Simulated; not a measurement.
# In3PtHo3Rh2, PBE: a self-consistent calculation at fixed positions

Program: an electronic-structure code (development build), plane waves with its own PAW datasets. The cell is a crystal's, with a point defect. It was generated, and needn't be a real material.

## Input

Lengths are in Å, energies in eV and positions fractional. Keys for the starting density, mixing and convergence are left out.

```yaml
crystal:
  lattice:
    - [3.787127, 6.552172, -0.016664]
    - [-3.80692, 6.563599, -0.012351]
    - [-0.002156, -0.008372, 3.774822]
  atoms:
    - { symbol: In, position: [0.756634, 0.261418, 0.500444] }
    - { symbol: In, position: [0.270344, 0.013059, 0.477357] }
    - { symbol: In, position: [0.974738, 0.732609, 0.471115] }
    - { symbol: Pt, position: [0.021714, 0.004088, 0.021095] }
    - { symbol: Ho, position: [0.386159, 0.630537, 0.977064] }
    - { symbol: Ho, position: [0.587494, 0.032407, 0.11259] }
    - { symbol: Ho, position: [0.013952, 0.412566, 0.036762] }
    - { symbol: Rh, position: [0.338622, 0.34729, 0.5312] }
    - { symbol: Rh, position: [0.663926, 0.686634, 0.503574] }
kpoints:
  mp_grid: { grid: [3, 3, 5], shift: [0.0, 0.5, 0.5] }
magnetization:
  spin_polarized: false
scf:
  occupations: { method: fermi_dirac }
  lower_state_search: "off"
hamiltonian:
  pseudopotentials: { kind: paw }
  xc: pbe
basis:
  ecutwfc: 420
```

## Result

- Free energy: -76078.4171 eV per cell, -8453.1575 eV per atom (its zero depends on the PAW datasets)
- Energy extrapolated to zero smearing: -76077.3935 eV per cell
- Valence electrons: 154
- k-points at the start of the run: 23
- Spin: not polarised

Electrons near each atom are the smooth valence density's integral over a sphere (radii in Å: In 1.40, Pt 1.40, Ho 1.40, Rh 1.40). The spheres may overlap, only waves up to 11 Å⁻¹ are summed, and the values aren't ionic charges.

| Atom | Electrons |
|---|---|
| In 1 | 11.60 |
| In 2 | 11.74 |
| In 3 | 11.70 |
| Pt 4 | 17.14 |
| Ho 5 | 19.02 |
| Ho 6 | 19.10 |
| Ho 7 | 19.06 |
| Rh 8 | 16.31 |
| Rh 9 | 16.31 |

Long-wave Fourier components of the smooth valence density, as its integral over the cell times exp(-iG·r), in electrons:

| h k l | d, Å | Re | Im |
|---|---|---|---|
| 0 1 0 | 6.580 | 0.18 | 0.33 |
| 1 0 0 | 6.563 | -1.31 | -4.33 |
| 1 1 0 | 6.558 | -5.17 | 0.21 |
| 1 -1 0 | 3.797 | 2.54 | 12.9 |
| 1 2 0 | 3.794 | 14.9 | 9.53 |
| 2 1 0 | 3.784 | 3.61 | -16.5 |
| 0 0 1 | 3.775 | 3.39 | -13.4 |
| 0 2 0 | 3.290 | 10.5 | -7.17 |
| 2 0 0 | 3.282 | 15.2 | 1.17 |
| 2 2 0 | 3.279 | 16.9 | -9.63 |
| 1 1 -1 | 3.278 | 8.85 | -12.1 |
| 1 0 -1 | 3.277 | 3.68 | -7.09 |
| 0 1 -1 | 3.276 | 7.28 | 11.7 |
| 0 1 1 | 3.273 | 2.96 | -11.6 |

This state isn't known to be the ground state.
